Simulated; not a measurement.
# Ni2TiIn, revPBE: a self-consistent calculation at fixed positions

Program: an electronic-structure code (development build), plane waves with its own PAW datasets. The cell is a known structure type with other elements put in, at an estimated volume, with no exact symmetry. It was generated, and needn't be a real material.

## Input

Lengths are in Å, energies in eV and positions fractional. Keys for the starting density, mixing and convergence are left out.

```yaml
crystal:
  lattice:
    - [0.153393, 3.062317, 3.198448]
    - [3.018752, 0.128057, 3.223785]
    - [3.126895, 3.195797, 0.019913]
  atoms:
    - { symbol: Ni, position: [0.306422, 0.252578, 0.223815], spin: 1.69, spin_axis: [0.0, 0.0, 1.0] }
    - { symbol: Ni, position: [0.778769, 0.720097, 0.752482], spin: 1.69, spin_axis: [0.86603, 0.0, -0.5] }
    - { symbol: Ti, position: [0.531077, 0.50259, 0.492963] }
    - { symbol: In, position: [0.993233, 0.01, 0.016612] }
kpoints:
  mp_grid: { grid: [5, 5, 5], shift: [0.0, 0.5, 0.0] }
magnetization:
  noncollinear: true
  spin_orbit: false
scf:
  occupations: { method: gaussian, width: 0.2159 }
hamiltonian:
  pseudopotentials: { kind: paw }
  xc: revpbe
basis:
  ecutwfc: 420
```

## Result

The moments were held by a constraint that the input above leaves out: spin_locking {"lock_directions": true}.

- Free energy: -19794.1652 eV per cell, -4948.5413 eV per atom (its zero depends on the PAW datasets)
- Energy extrapolated to zero smearing: -19794.1247 eV per cell
- Valence electrons: 61
- k-points at the start of the run: 63
- Spin: spinor wavefunctions, with every site's spin moment under 0.01 μB

Electrons near each atom are the smooth valence density's integral over a sphere (radii in Å: Ni 1.38, Ti 1.40, In 1.40). The spheres may overlap, only waves up to 11 Å⁻¹ are summed, and the values aren't ionic charges.

| Atom | Electrons |
|---|---|
| Ni 1 | 17.78 |
| Ni 2 | 17.73 |
| Ti 3 | 10.87 |
| In 4 | 11.80 |

Long-wave Fourier components of the smooth valence density, as the integral over the cell of the density times exp(-iG·r), in electrons:

| h k l | d, Å | Re | Im |
|---|---|---|---|
| 1 1 1 | 3.681 | 3.45 | -0.02 |
| 0 0 1 | 3.649 | 3.10 | -1.09 |
| 0 1 0 | 3.471 | -2.54 | -0.66 |
| 1 0 0 | 3.434 | -1.86 | 2.59 |
| 1 1 0 | 3.201 | -11.7 | 3.23 |
| 1 0 1 | 3.056 | -12.1 | 3.72 |
| 0 1 1 | 2.988 | -12.2 | -5.43 |
| 1 1 2 | 2.235 | 33.6 | -2.66 |
| 0 1 -1 | 2.213 | 33.0 | 0.15 |
| 2 1 1 | 2.208 | 31.1 | -10.5 |
| 1 2 1 | 2.200 | 32.6 | -2.45 |
| 1 0 -1 | 2.168 | 31.0 | -7.85 |
| 1 -1 0 | 2.050 | 29.7 | -7.77 |
| 2 2 1 | 1.933 | -5.36 | 2.70 |
